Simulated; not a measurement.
# Na2O2C2N2MnF2H2, r2SCAN: a self-consistent calculation at fixed positions

Program: an electronic-structure code (development build), plane waves with its own PAW datasets. The cell is a stack of two films. It was generated, and needn't be a real material.

## Input

Lengths are in Å, energies in eV and positions fractional. Keys for the starting density, mixing and convergence are left out.

```yaml
crystal:
  lattice:
    - [4.912045, -0.00331, -0.004558]
    - [0.00228, -3.372554, -0.007044]
    - [-0.008831, 0.019817, 9.508584]
  atoms:
    - { symbol: Na, position: [0.014855, 0.338196, 0.163581] }
    - { symbol: Na, position: [0.809311, 0.848458, 0.485756] }
    - { symbol: O, position: [0.316648, 0.820816, 0.113217] }
    - { symbol: O, position: [0.109534, 0.332779, 0.433705] }
    - { symbol: C, position: [0.498683, 0.844486, 0.157728] }
    - { symbol: C, position: [0.284298, 0.348017, 0.481986] }
    - { symbol: "N", position: [0.713572, 0.840715, 0.211582] }
    - { symbol: "N", position: [0.509506, 0.319952, 0.529142] }
    - { symbol: Mn, position: [0.959892, 0.51838, 0.75246] }
    - { symbol: F, position: [0.190279, 0.031425, 0.836921] }
    - { symbol: F, position: [0.752918, 0.540316, 0.930264] }
    - { symbol: H, position: [0.403421, 0.016013, 0.838817] }
    - { symbol: H, position: [0.52546, 0.522137, 0.931161] }
kpoints:
  mp_grid: { grid: [4, 5, 2], shift: [0.0, 0.0, 0.0] }
magnetization:
  spin_polarized: false
scf:
  occupations: { method: fermi_dirac }
  lower_state_search: "off"
hamiltonian:
  pseudopotentials: { kind: paw }
  xc: r2scan
basis:
  ecutwfc: 500
```

## Result

- Free energy: -10930.2800 eV per cell, -840.7908 eV per atom (its zero depends on the PAW datasets)
- Energy extrapolated to zero smearing: -10930.2371 eV per cell
- Valence electrons: 79
- k-points at the start of the run: 22
- Spin: not polarised

Electrons near each atom are the smooth valence density's integral over a sphere (radii in Å: Na 1.40, O 0.95, C 1.06, N 1.02, Mn 1.40, F 0.96, H 0.66). The spheres may overlap, only waves up to 11 Å⁻¹ are summed, and the values aren't ionic charges.

| Atom | Electrons |
|---|---|
| Na 1 | 8.45 |
| Na 2 | 8.51 |
| O 3 | 6.50 |
| O 4 | 6.54 |
| C 5 | 6.92 |
| C 6 | 6.93 |
| N 7 | 5.48 |
| N 8 | 5.39 |
| Mn 9 | 14.15 |
| F 10 | 6.79 |
| F 11 | 6.76 |
| H 12 | 0.80 |
| H 13 | 0.69 |

Long-wave Fourier components of the smooth valence density, as its integral over the cell times exp(-iG·r), in electrons:

| h k l | d, Å | Re | Im |
|---|---|---|---|
| 0 0 1 | 9.508 | 0.90 | 2.56 |
| 1 0 0 | 4.912 | 16.8 | 3.49 |
| 0 0 2 | 4.754 | -1.09 | -0.53 |
| 1 0 -1 | 4.367 | 0.71 | -10.8 |
| 1 0 1 | 4.361 | -1.40 | 6.90 |
| 1 0 -2 | 3.419 | -11.8 | -2.15 |
| 1 0 2 | 3.413 | -13.9 | 6.37 |
| 0 1 0 | 3.373 | -10.4 | 1.37 |
| 0 1 -1 | 3.183 | -1.36 | 14.8 |
| 0 1 1 | 3.174 | 0.15 | -2.87 |
| 0 0 3 | 3.170 | -32.2 | -11.4 |
| 1 1 0 | 2.782 | -22.8 | -12.5 |
| 1 -1 0 | 2.779 | -1.06 | -0.17 |
| 0 1 -2 | 2.756 | 0.77 | -0.38 |

This state isn't known to be the ground state.
